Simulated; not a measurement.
# O7Zn2V2, r2SCAN +U: a self-consistent calculation at fixed positions

Program: an electronic-structure code (development build), plane waves with its own PAW datasets. The cell is strained, with displaced atoms. It was generated, and needn't be a real material.

## Input

Lengths are in Å, energies in eV and positions fractional. Keys for the starting density, mixing and convergence are left out.

```yaml
crystal:
  lattice:
    - [3.67194689, 4.25771445, -0.10591802]
    - [3.63281164, -4.22556748, 0.03245216]
    - [1.71325495, 0.08566963, -4.87574189]
  atoms:
    - { symbol: O, position: [0.41476669, 0.42448618, 0.79585175] }
    - { symbol: O, position: [0.59646118, 0.59870375, 0.18718141] }
    - { symbol: O, position: [0.36482947, 0.06787944, 0.28772037] }
    - { symbol: O, position: [0.94002051, 0.63325962, 0.69603711] }
    - { symbol: O, position: [0.639955, 0.95036987, 0.68652237] }
    - { symbol: O, position: [0.0778679, 0.37556712, 0.29447968] }
    - { symbol: Zn, position: [0.31999059, 0.68423119, 0.49664462] }
    - { symbol: Zn, position: [0.68071107, 0.31519585, 0.48448024] }
    - { symbol: V, position: [0.21419136, 0.21898717, 0.10358267], spin: 2.0 }
    - { symbol: V, position: [0.77423777, 0.777412, 0.88663742], spin: 2.0 }
    - { symbol: O, position: [0.00267898, 0.00755406, 0.00029846] }
kpoints:
  mp_grid: { grid: [4, 4, 4], shift: [0.0, 0.0, 0.5] }
magnetization:
  spin_polarized: true
scf:
  occupations: { method: fermi_dirac }
hamiltonian:
  pseudopotentials: { kind: paw }
  xc: r2scan
  hubbard:
    projectors: all-electron-ortho-atomic
    sites: [{ species: V, l: d, u_eff: 4.51 }]
basis:
  ecutwfc: 500
```

## Result

- Free energy: -16460.2791 eV per cell, -1496.3890 eV per atom (its zero depends on the PAW datasets)
- Energy extrapolated to zero smearing: -16460.2791 eV per cell
- Valence electrons: 92
- k-points at the start of the run: 32
- Spin: collinear, with every site's spin moment under 0.01 μB

Electrons near each atom are the smooth valence density's integral over a sphere (radii in Å: O 0.95, Zn 1.40, V 1.40). The spheres may overlap, only waves up to 11 Å⁻¹ are summed, and the values aren't ionic charges.

| Atom | Electrons |
|---|---|
| O 1 | 5.73 |
| O 2 | 5.82 |
| O 3 | 5.81 |
| O 4 | 5.83 |
| O 5 | 5.78 |
| O 6 | 5.86 |
| Zn 7 | 11.04 |
| Zn 8 | 11.01 |
| V 9 | 15.14 |
| V 10 | 14.89 |
| O 11 | 5.72 |

Long-wave Fourier components of the smooth valence density, as the integral over the cell of the density times exp(-iG·r), in electrons:

| h k l | d, Å | Re | Im |
|---|---|---|---|
| 0 1 0 | 5.343 | -5.49 | 0.04 |
| 1 0 0 | 5.330 | -5.64 | -0.09 |
| 0 0 1 | 4.856 | -1.52 | -0.85 |
| 1 0 1 | 4.242 | -5.33 | -0.40 |
| 1 -1 0 | 4.240 | 15.9 | 1.06 |
| 0 1 1 | 4.133 | -6.53 | -0.48 |
| 1 1 0 | 3.434 | -7.10 | -0.17 |
| 1 1 1 | 3.403 | -38.5 | -2.27 |
| 1 -1 1 | 3.246 | 33.7 | 0.82 |
| 0 1 -1 | 3.222 | 26.7 | -0.52 |
| 1 0 -1 | 3.168 | 26.5 | -0.67 |
| 1 -1 -1 | 3.144 | 34.3 | -0.64 |
| 2 0 1 | 2.681 | -5.74 | 0.04 |
| 0 2 0 | 2.671 | -11.0 | -1.98 |

This state isn't known to be the ground state.
